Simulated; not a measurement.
# SeO2Y2, r2SCAN with spin-orbit coupling: a self-consistent calculation at fixed positions

Program: an electronic-structure code (development build), plane waves with its own PAW datasets. The cell is a known structure type with other elements put in, at an estimated volume. It was generated, and needn't be a real material.

## Input

Lengths are in Å, energies in eV and positions fractional. Keys for the starting density, mixing and convergence are left out.

```yaml
crystal:
  lattice:
    - [3.884028, 0.0, 0.0]
    - [-1.942014, 3.363671, 0.0]
    - [0.0, 0.0, 6.873516]
  atoms:
    - { symbol: Se, position: [0.0, 0.0, 0.0] }
    - { symbol: O, position: [0.3333, 0.6667, 0.62] }
    - { symbol: O, position: [0.6667, 0.3333, 0.38] }
    - { symbol: "Y", position: [0.3333, 0.6667, 0.29] }
    - { symbol: "Y", position: [0.6667, 0.3333, 0.71] }
kpoints:
  mp_grid: { grid: [5, 5, 3], shift: [0.0, 0.0, 0.0] }
magnetization:
  noncollinear: true
  spin_orbit: true
scf:
  occupations: { method: fermi_dirac, width: 0.0871 }
hamiltonian:
  pseudopotentials: { kind: paw_fr }
  xc: r2scan
basis:
  ecutwfc: 500
```

## Result

- Free energy: -14333.9135 eV per cell, -2866.7827 eV per atom (its zero depends on the PAW datasets)
- Energy extrapolated to zero smearing: -14333.9135 eV per cell
- Valence electrons: 50
- k-points at the start of the run: 24
- Spin: spinor wavefunctions, with every site's spin moment under 0.01 μB

Electrons near each atom are the smooth valence density's integral over a sphere (radii in Å: Se 1.40, O 0.95, Y 1.40). The spheres may overlap, only waves up to 11 Å⁻¹ are summed, and the values aren't ionic charges.

| Atom | Electrons |
|---|---|
| Se 1 | 15.23 |
| O 2 | 5.73 |
| O 3 | 5.73 |
| Y 4 | 8.87 |
| Y 5 | 8.87 |

Long-wave Fourier components of the smooth valence density, as its integral over the cell times exp(-iG·r), in electrons:

| h k l | d, Å | Re | Im |
|---|---|---|---|
| 0 0 1 | 6.873 | 1.88 | 0.00 |
| 0 0 2 | 3.437 | 2.05 | 0.00 |
| 0 1 0 | 3.364 | 0.89 | 0.00 |
| 1 0 0 | 3.364 | 0.89 | 0.00 |
| 1 -1 0 | 3.364 | 0.88 | 0.00 |
| 0 1 1 | 3.021 | 19.1 | 0.00 |
| 0 1 -1 | 3.021 | 12.4 | 0.00 |
| 1 0 1 | 3.021 | 12.4 | 0.00 |
| 1 0 -1 | 3.021 | 19.1 | 0.00 |
| 1 -1 1 | 3.021 | 19.1 | 0.00 |
| 1 -1 -1 | 3.021 | 12.4 | 0.00 |
| 0 1 2 | 2.404 | 15.7 | 0.00 |
| 0 1 -2 | 2.404 | 9.14 | 0.00 |
| 1 0 2 | 2.404 | 9.14 | 0.00 |

This state isn't known to be the ground state.
